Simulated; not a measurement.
# WCl6, r2SCAN: a self-consistent calculation at fixed positions

Program: an electronic-structure code (development build), plane waves with its own PAW datasets. The cell is strained, with displaced atoms. It was generated, and needn't be a real material.

## Input

Lengths are in Å, energies in eV and positions fractional. Keys for the starting density, mixing and convergence are left out.

```yaml
crystal:
  lattice:
    - [3.056565, 5.274585, 0.004293]
    - [-3.052162, 5.272043, 0.004585]
    - [-3.053896, 1.761178, 5.580661]
  atoms:
    - { symbol: W, position: [0.011214, 0.984991, 0.997434] }
    - { symbol: Cl, position: [0.373755, 0.836651, 0.232862] }
    - { symbol: Cl, position: [0.765065, 0.178153, 0.214875] }
    - { symbol: Cl, position: [0.081479, 0.570354, 0.237667] }
    - { symbol: Cl, position: [0.577585, 0.21016, 0.733803] }
    - { symbol: Cl, position: [0.208124, 0.868095, 0.773318] }
    - { symbol: Cl, position: [0.910561, 0.452244, 0.779524] }
kpoints:
  mp_grid: { grid: [4, 4, 3], shift: [0.0, 0.0, 0.5] }
magnetization:
  spin_polarized: false
scf:
  occupations: { method: fermi_dirac, width: 0.0614 }
  lower_state_search: "off"
hamiltonian:
  pseudopotentials: { kind: paw }
  xc: r2scan
basis:
  ecutwfc: 500
```

## Result

- Free energy: -16904.4099 eV per cell, -2414.9157 eV per atom (its zero depends on the PAW datasets)
- Energy extrapolated to zero smearing: -16904.4099 eV per cell
- Valence electrons: 56
- k-points at the start of the run: 26
- Spin: not polarised

Electrons near each atom are the smooth valence density's integral over a sphere (radii in Å: W 1.40, Cl 1.28). The spheres may overlap, only waves up to 11 Å⁻¹ are summed, and the values aren't ionic charges.

| Atom | Electrons |
|---|---|
| W 1 | 13.08 |
| Cl 2 | 6.32 |
| Cl 3 | 6.27 |
| Cl 4 | 6.42 |
| Cl 5 | 6.20 |
| Cl 6 | 6.42 |
| Cl 7 | 6.32 |

Long-wave Fourier components of the smooth valence density, as its integral over the cell times exp(-iG·r), in electrons:

| h k l | d, Å | Re | Im |
|---|---|---|---|
| 0 0 1 | 5.579 | 14.7 | 0.22 |
| 1 0 0 | 5.043 | 13.1 | -1.46 |
| 0 1 1 | 5.040 | 15.5 | 1.10 |
| 1 1 0 | 5.027 | 16.5 | 0.05 |
| 1 0 -1 | 4.469 | 12.7 | -0.55 |
| 0 1 0 | 4.466 | 10.0 | 0.01 |
| 1 1 1 | 4.465 | 12.8 | -1.76 |
| 1 0 1 | 3.283 | 7.89 | -0.72 |
| 0 1 2 | 3.282 | 5.96 | 0.05 |
| 1 1 -1 | 3.275 | 6.80 | -0.46 |
| 1 -1 -1 | 3.054 | -4.14 | -3.54 |
| 2 1 0 | 3.048 | -0.68 | -1.34 |
| 1 2 1 | 3.046 | -2.73 | 2.56 |
| 1 1 2 | 2.828 | 5.63 | -0.86 |

This state isn't known to be the ground state.
